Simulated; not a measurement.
# Ge2Zn2Na4, PBE: a self-consistent calculation at fixed positions

Program: an electronic-structure code (development build), plane waves with its own PAW datasets. The cell matches entry 2212047 of the Crystallography Open Database, at 0.975 times its volume per atom.

## Input

Lengths are in Å, energies in eV and positions fractional. Keys for the starting density, mixing and convergence are left out.

```yaml
crystal:
  lattice:
    - [4.558157, 3.679273, 0.0]
    - [4.558157, -3.679273, 0.0]
    - [0.0, 0.0, -5.454793]
  atoms:
    - { symbol: Ge, position: [0.76858, 0.23142, 0.75] }
    - { symbol: Ge, position: [0.23142, 0.76858, 0.25] }
    - { symbol: Zn, position: [0.5, 0.5, 0.0] }
    - { symbol: Zn, position: [0.5, 0.5, 0.5] }
    - { symbol: Na, position: [0.31534, 0.03424, 0.75] }
    - { symbol: Na, position: [0.68466, 0.96576, 0.25] }
    - { symbol: Na, position: [0.03424, 0.31534, 0.25] }
    - { symbol: Na, position: [0.96576, 0.68466, 0.75] }
kpoints:
  mp_grid: { grid: [3, 3, 4], shift: [0.0, 0.0, 0.5] }
magnetization:
  spin_polarized: false
scf:
  occupations: { method: fermi_dirac }
  lower_state_search: "off"
hamiltonian:
  pseudopotentials: { kind: paw }
  xc: pbe
basis:
  ecutwfc: 420
```

## Result

- Free energy: -21174.8860 eV per cell, -2646.8608 eV per atom (its zero depends on the PAW datasets)
- Energy extrapolated to zero smearing: -21174.8730 eV per cell
- Valence electrons: 88
- k-points at the start of the run: 8
- Spin: not polarised

Electrons near each atom are the smooth valence density's integral over a sphere (radii in Å: Ge 1.40, Zn 1.40, Na 1.40). The spheres may overlap, only waves up to 11 Å⁻¹ are summed, and the values aren't ionic charges.

| Atom | Electrons |
|---|---|
| Ge 1 | 12.93 |
| Ge 2 | 12.93 |
| Zn 3 | 11.28 |
| Zn 4 | 11.28 |
| Na 5 | 8.26 |
| Na 6 | 8.26 |
| Na 7 | 8.26 |
| Na 8 | 8.26 |

Long-wave Fourier components of the smooth valence density, as its integral over the cell times exp(-iG·r), in electrons:

| h k l | d, Å | Re | Im |
|---|---|---|---|
| 0 1 0 | 5.726 | -9.19 | 0.00 |
| 1 0 0 | 5.726 | -9.19 | 0.00 |
| 1 1 0 | 4.558 | 25.9 | 0.00 |
| 0 1 1 | 3.950 | 11.9 | 0.00 |
| 0 1 -1 | 3.950 | -11.9 | 0.00 |
| 1 0 1 | 3.950 | -11.9 | 0.00 |
| 1 0 -1 | 3.950 | 11.9 | 0.00 |
| 1 -1 0 | 3.679 | -8.13 | 0.00 |
| 1 -1 1 | 3.050 | 21.8 | 0.00 |
| 1 -1 -1 | 3.050 | -21.8 | 0.00 |
| 0 2 0 | 2.863 | 1.13 | 0.00 |
| 2 0 0 | 2.863 | 1.13 | 0.00 |
| 1 2 0 | 2.809 | -30.2 | 0.00 |
| 2 1 0 | 2.809 | -30.2 | 0.00 |

This state isn't known to be the ground state.
